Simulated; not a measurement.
# CuK3O2, a composed functional: a self-consistent calculation at fixed positions

Program: an electronic-structure code (development build), plane waves with its own PAW datasets. The cell is a known structure type with other elements put in, then strained and with its atoms displaced. It was generated, and needn't be a real material.

## Input

Lengths are in Å, energies in eV and positions fractional. Keys for the starting density, mixing and convergence are left out.

```yaml
crystal:
  lattice:
    - [0.010632, 4.673729, 0.085573]
    - [4.701135, 0.010632, 0.080926]
    - [2.254038, 2.234488, -5.708579]
  atoms:
    - { symbol: Cu, position: [0.010146, 0.003262, 0.977775] }
    - { symbol: K, position: [0.566459, 0.583036, 0.837007] }
    - { symbol: K, position: [0.280596, 0.790846, 0.458042] }
    - { symbol: K, position: [0.738917, 0.26979, 0.468738] }
    - { symbol: O, position: [0.845996, 0.829051, 0.333617] }
    - { symbol: O, position: [0.151378, 0.160982, 0.681221] }
kpoints:
  mp_grid: { grid: [3, 3, 2], shift: [0, 0, 0] }
magnetization:
  spin_polarized: false
scf:
  occupations: { method: methfessel_paxton, width: 0.0382 }
hamiltonian:
  pseudopotentials: { kind: paw }
  xc: { preset: r2scan0, exx: 0.113 }
basis:
  ecutwfc: 500
```

## Result

The hybrid ran on the mesh above. Its free energy and density were then corrected to a 4×4×3 mesh, by adding the change that an r2SCAN run showed between the two meshes.

- Free energy: -12395.1466 eV per cell, -2065.8578 eV per atom (its zero depends on the PAW datasets)
- Valence electrons: 58
- k-points at the start of the run: 10
- Spin: not polarised

Electrons near each atom are the smooth valence density's integral over a sphere (radii in Å: Cu 1.40, K 1.40, O 0.95). The spheres may overlap, only waves up to 11 Å⁻¹ are summed, and the values aren't ionic charges.

| Atom | Electrons |
|---|---|
| Cu 1 | 19.04 |
| K 2 | 7.80 |
| K 3 | 8.00 |
| K 4 | 7.98 |
| O 5 | 5.63 |
| O 6 | 5.68 |

Long-wave Fourier components of the smooth valence density, as its integral over the cell times exp(-iG·r), in electrons:

| h k l | d, Å | Re | Im |
|---|---|---|---|
| 0 0 1 | 5.786 | 1.27 | 5.54 |
| 0 1 0 | 4.407 | 17.4 | 3.01 |
| 1 0 0 | 4.388 | 15.3 | 1.81 |
| 0 1 1 | 4.302 | 16.3 | -1.32 |
| 1 0 1 | 4.277 | 17.5 | -2.48 |
| 1 1 1 | 3.319 | 19.4 | 1.48 |
| 1 -1 0 | 3.307 | 19.3 | -1.72 |
| 0 1 -1 | 3.034 | 4.07 | 2.47 |
| 1 0 -1 | 3.030 | 6.04 | 1.13 |
| 1 1 0 | 2.944 | 22.9 | -7.79 |
| 0 1 2 | 2.932 | 4.63 | -0.70 |
| 1 0 2 | 2.922 | 4.69 | -1.33 |
| 0 0 2 | 2.893 | 15.3 | 13.2 |
| 1 -1 -1 | 2.873 | 23.1 | -7.51 |

This state isn't known to be the ground state.
